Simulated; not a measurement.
# Pt2Sc2, r2SCAN: a self-consistent calculation at fixed positions

Program: an electronic-structure code (development build), plane waves with its own PAW datasets. The cell is a crystal's, with a point defect. It was generated, and needn't be a real material.

## Input

Lengths are in Å, energies in eV and positions fractional. Keys for the starting density, mixing and convergence are left out.

```yaml
crystal:
  lattice:
    - [6.415535, -0.020822, 0.004168]
    - [-0.010411, 3.23451, -0.011793]
    - [0.002084, -0.011793, 3.234354]
  atoms:
    - { symbol: Pt, position: [0.060301, 0.920676, 0.02668] }
    - { symbol: Sc, position: [0.469234, 0.967422, 0.052494] }
    - { symbol: Pt, position: [0.25731, 0.564288, 0.50372] }
    - { symbol: Sc, position: [0.756383, 0.537866, 0.497117] }
kpoints:
  mp_grid: { grid: [3, 6, 6], shift: [0.5, 0.0, 0.5] }
magnetization:
  spin_polarized: false
scf:
  occupations: { method: fermi_dirac }
  lower_state_search: "off"
hamiltonian:
  pseudopotentials: { kind: paw }
  xc: r2scan
basis:
  ecutwfc: 500
```

## Result

- Free energy: -29354.7979 eV per cell, -7338.6995 eV per atom (its zero depends on the PAW datasets)
- Energy extrapolated to zero smearing: -29354.7093 eV per cell
- Valence electrons: 58
- k-points at the start of the run: 54
- Spin: not polarised

Electrons near each atom are the smooth valence density's integral over a sphere (radii in Å: Pt 1.40, Sc 1.40). The spheres may overlap, only waves up to 11 Å⁻¹ are summed, and the values aren't ionic charges.

| Atom | Electrons |
|---|---|
| Pt 1 | 17.41 |
| Sc 2 | 10.15 |
| Pt 3 | 17.59 |
| Sc 4 | 9.66 |

Long-wave Fourier components of the smooth valence density, as its integral over the cell times exp(-iG·r), in electrons:

| h k l | d, Å | Re | Im |
|---|---|---|---|
| 1 0 0 | 6.415 | 5.16 | -14.2 |
| 0 1 0 | 3.234 | -0.36 | 13.1 |
| 0 0 1 | 3.234 | -0.43 | -3.98 |
| 2 0 0 | 3.208 | -3.49 | -3.59 |
| 1 -1 0 | 2.896 | -1.92 | -4.21 |
| 1 0 1 | 2.889 | 3.51 | -0.24 |
| 1 0 -1 | 2.887 | 4.93 | -0.81 |
| 1 1 0 | 2.881 | 7.74 | 2.47 |
| 0 1 -1 | 2.295 | 22.5 | 3.19 |
| 2 -1 0 | 2.285 | 19.5 | -3.47 |
| 2 0 1 | 2.279 | 22.2 | -7.26 |
| 0 1 1 | 2.279 | 24.1 | -2.36 |
| 2 0 -1 | 2.276 | 22.7 | -2.28 |
| 2 1 0 | 2.270 | 22.8 | -4.54 |

This state isn't known to be the ground state.
